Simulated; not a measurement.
# IrHo, r2SCAN: a self-consistent calculation at fixed positions

Program: an electronic-structure code (development build), plane waves with its own PAW datasets. The cell matches entry 2310186 of the Crystallography Open Database, at 0.978 times its volume per atom.

## Input

Lengths are in Å, energies in eV and positions fractional. Keys for the starting density, mixing and convergence are left out.

```yaml
crystal:
  lattice:
    - [3.35788723, 0.0, 0.0]
    - [0.0, 3.35788723, 0.0]
    - [0.0, 0.0, 3.35788723]
  atoms:
    - { symbol: Ir, position: [0.5, 0.5, 0.5], spin: 1.0 }
    - { symbol: Ho, position: [0.0, 0.0, 0.0], spin: -4.0 }
kpoints:
  mp_grid: { grid: [5, 5, 5], shift: [0.0, 0.0, 0.0] }
magnetization:
  spin_polarized: true
scf:
  occupations: { method: gaussian, width: 0.0764 }
hamiltonian:
  pseudopotentials: { kind: paw }
  xc: r2scan
basis:
  ecutwfc: 500
```

## Result

- Free energy: -23282.6650 eV per cell, -11641.3325 eV per atom (its zero depends on the PAW datasets)
- Energy extrapolated to zero smearing: -23282.6650 eV per cell
- Valence electrons: 38
- k-points at the start of the run: 63 (the crystal's symmetry wasn't imposed)
- Spin: collinear
- Total spin moment of the cell: about -4.0 μB

Electrons near each atom are the smooth valence density's integral over a sphere (radii in Å: Ir 1.40, Ho 1.40). The spheres may overlap, only waves up to 11 Å⁻¹ are summed, and the values aren't ionic charges. The spin moments are the program's own, from other spheres that don't overlap.

| Atom | Electrons | Spin moment, μB |
|---|---|---|
| Ir 1 | 16.05 | 0.04 |
| Ho 2 | 19.01 | -3.99 |

Long-wave Fourier components of the smooth valence density, as its integral over the cell times exp(-iG·r), in electrons:

| h k l | d, Å | Re | Im |
|---|---|---|---|
| 0 0 1 | 3.358 | 3.35 | 0.00 |
| 0 1 0 | 3.358 | 3.35 | 0.00 |
| 1 0 0 | 3.358 | 3.35 | 0.00 |
| 0 1 1 | 2.374 | 18.6 | 0.00 |
| 0 1 -1 | 2.374 | 18.6 | 0.00 |
| 1 0 1 | 2.374 | 18.6 | 0.00 |
| 1 0 -1 | 2.374 | 18.6 | 0.00 |
| 1 1 0 | 2.374 | 18.6 | 0.00 |
| 1 -1 0 | 2.374 | 18.6 | 0.00 |
| 1 1 1 | 1.939 | 3.65 | 0.00 |
| 1 1 -1 | 1.939 | 3.64 | 0.00 |
| 1 -1 1 | 1.939 | 3.64 | 0.00 |
| 1 -1 -1 | 1.939 | 3.64 | 0.00 |
| 0 0 2 | 1.679 | 11.1 | 0.00 |

This state isn't known to be the ground state. An open f shell has many self-consistent states, and a run often ends in a higher one.
